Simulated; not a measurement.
# Dy4Co6Si2, r2SCAN: a self-consistent calculation at fixed positions

Program: an electronic-structure code (development build), plane waves with its own PAW datasets. The cell is disordered. It was generated, and needn't be a real material.

## Input

Lengths are in Å, energies in eV and positions fractional. Keys for the starting density, mixing and convergence are left out.

```yaml
crystal:
  lattice:
    - [5.824082, 0.071758, 0.974379]
    - [0.395542, 5.282684, -0.559098]
    - [-0.641191, -0.41916, 6.913487]
  atoms:
    - { symbol: Dy, position: [0.058869, 0.886913, 0.717867] }
    - { symbol: Dy, position: [0.813782, 0.308687, 0.531531] }
    - { symbol: Dy, position: [0.517598, 0.073277, 0.960725] }
    - { symbol: Dy, position: [0.252521, 0.452909, 0.311299] }
    - { symbol: Co, position: [0.9978, 0.79102, 0.138564] }
    - { symbol: Co, position: [0.855986, 0.330227, 0.141058] }
    - { symbol: Co, position: [0.589209, 0.766317, 0.245001] }
    - { symbol: Co, position: [0.742108, 0.597172, 0.923084] }
    - { symbol: Co, position: [0.436137, 0.575653, 0.727786] }
    - { symbol: Co, position: [0.108322, 0.396628, 0.831691] }
    - { symbol: Si, position: [0.416932, 0.081099, 0.487275] }
    - { symbol: Si, position: [0.66962, 0.802001, 0.562043] }
kpoints:
  mp_grid: { grid: [3, 4, 3], shift: [0.5, 0.5, 0.0] }
magnetization:
  spin_polarized: false
scf:
  occupations: { method: fermi_dirac }
  lower_state_search: standard
hamiltonian:
  pseudopotentials: { kind: paw }
  xc: r2scan
basis:
  ecutwfc: 500
```

## Result

- Free energy: -74516.4159 eV per cell, -6209.7013 eV per atom (its zero depends on the PAW datasets)
- Energy extrapolated to zero smearing: -74515.7343 eV per cell
- Valence electrons: 190
- k-points at the start of the run: 18
- Spin: not polarised

Electrons near each atom are the smooth valence density's integral over a sphere (radii in Å: Dy 1.40, Co 1.39, Si 1.40). The spheres may overlap, only waves up to 11 Å⁻¹ are summed, and the values aren't ionic charges.

| Atom | Electrons |
|---|---|
| Dy 1 | 18.06 |
| Dy 2 | 18.10 |
| Dy 3 | 17.91 |
| Dy 4 | 18.02 |
| Co 5 | 16.40 |
| Co 6 | 16.59 |
| Co 7 | 16.89 |
| Co 8 | 16.91 |
| Co 9 | 16.88 |
| Co 10 | 16.68 |
| Si 11 | 3.65 |
| Si 12 | 3.93 |

Long-wave Fourier components of the smooth valence density, as its integral over the cell times exp(-iG·r), in electrons:

| h k l | d, Å | Re | Im |
|---|---|---|---|
| 0 0 1 | 6.828 | 24.0 | 6.43 |
| 1 0 0 | 5.870 | 10.5 | 16.0 |
| 0 1 0 | 5.231 | -31.4 | 7.42 |
| 1 0 1 | 4.652 | 11.5 | 13.0 |
| 0 1 -1 | 4.560 | 1.21 | 9.63 |
| 1 0 -1 | 4.275 | -9.92 | 8.59 |
| 1 1 0 | 4.074 | -3.26 | -6.57 |
| 0 1 1 | 3.838 | 5.16 | 9.38 |
| 1 -1 0 | 3.756 | -6.22 | 11.0 |
| 1 1 -1 | 3.626 | -33.2 | -13.7 |
| 1 -1 1 | 3.576 | 8.48 | -10.2 |
| 0 0 2 | 3.414 | -25.8 | -3.87 |
| 1 1 1 | 3.384 | -25.1 | 16.2 |
| 0 1 -2 | 3.123 | 7.60 | -14.4 |

This state isn't known to be the ground state.
